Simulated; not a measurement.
# Ni2F4, revPBE +U: a self-consistent calculation at fixed positions

Program: an electronic-structure code (development build), plane waves with its own PAW datasets. The cell matches entry 2100985 of the Crystallography Open Database, at 0.995 times its volume per atom.

## Input

Lengths are in Å, energies in eV and positions fractional. Keys for the starting density, mixing and convergence are left out.

```yaml
crystal:
  lattice:
    - [4.641617, 0.0, 0.0]
    - [0.0, 4.641617, 0.0]
    - [0.0, 0.0, 3.07824]
  atoms:
    - { symbol: Ni, position: [0.0, 0.0, 0.0], spin: 2, spin_axis: [1.0, 0.0, 0.0] }
    - { symbol: Ni, position: [0.5, 0.5, 0.5], spin: 2, spin_axis: [-0.5, 0.86602, 0.0] }
    - { symbol: F, position: [0.30356, 0.30356, 0.0] }
    - { symbol: F, position: [0.19644, 0.80356, 0.5] }
    - { symbol: F, position: [0.69644, 0.69644, 0.0] }
    - { symbol: F, position: [0.80356, 0.19644, 0.5] }
kpoints:
  mp_grid: { grid: [4, 4, 6], shift: [0.5, 0.5, 0.5] }
magnetization:
  noncollinear: true
  spin_orbit: false
scf:
  occupations: { method: fermi_dirac, width: 0.017 }
hamiltonian:
  pseudopotentials: { kind: paw }
  xc: revpbe
  hubbard:
    projectors: all-electron-ortho-atomic
    sites: [{ species: Ni, l: d, u_eff: 5.02 }]
basis:
  ecutwfc: 420
```

## Result

- Free energy: -14923.9029 eV per cell, -2487.3171 eV per atom (its zero depends on the PAW datasets)
- Energy extrapolated to zero smearing: -14923.9029 eV per cell
- Valence electrons: 64
- k-points at the start of the run: 24
- Spin: spinor wavefunctions
- Total spin moment of the cell: about (0.0, 0.0, 0.0) μB

Electrons near each atom are the smooth valence density's integral over a sphere (radii in Å: Ni 1.38, F 0.96). The spheres may overlap, only waves up to 11 Å⁻¹ are summed, and the values aren't ionic charges. The spin moments are the program's own, under a smooth weight round each atom that overlaps its neighbours', so an atom can show some of a neighbour's spin and they needn't add up to the total.

| Atom | Electrons | Spin moment (x, y, z), μB |
|---|---|---|
| Ni 1 | 17.60 | 1.51, -0.87, 0.00 |
| Ni 2 | 17.60 | -1.51, 0.87, 0.00 |
| F 3 | 6.76 | -0.07, 0.04, 0.00 |
| F 4 | 6.76 | 0.07, -0.04, 0.00 |
| F 5 | 6.76 | -0.07, 0.04, 0.00 |
| F 6 | 6.76 | 0.07, -0.04, 0.00 |

Eigenvalues of the Hubbard occupation matrices (spin and orbital together):

- Ni 1 3d: 0.10 0.11 1.00 1.00 1.00 1.00 1.00 1.00 1.00 1.00
- Ni 2 3d: 0.10 0.11 1.00 1.00 1.00 1.00 1.00 1.00 1.00 1.00

Long-wave Fourier components of the smooth valence density, as its integral over the cell times exp(-iG·r), in electrons:

| h k l | d, Å | Re | Im |
|---|---|---|---|
| 1 1 0 | 3.282 | 30.2 | 0.00 |
| 1 -1 0 | 3.282 | 30.2 | 0.00 |
| 0 1 1 | 2.565 | 18.2 | 0.00 |
| 0 1 -1 | 2.565 | 18.2 | 0.00 |
| 1 0 1 | 2.565 | 18.2 | 0.00 |
| 1 0 -1 | 2.565 | 18.2 | 0.00 |
| 0 2 0 | 2.321 | 8.98 | 0.00 |
| 2 0 0 | 2.321 | 8.98 | 0.00 |
| 1 1 1 | 2.245 | -16.0 | 0.00 |
| 1 1 -1 | 2.245 | -16.0 | 0.00 |
| 1 -1 1 | 2.245 | 16.0 | 0.00 |
| 1 -1 -1 | 2.245 | 16.0 | 0.00 |
| 1 2 0 | 2.076 | 9.79 | 0.00 |
| 1 -2 0 | 2.076 | -9.79 | 0.00 |

This state isn't known to be the ground state.
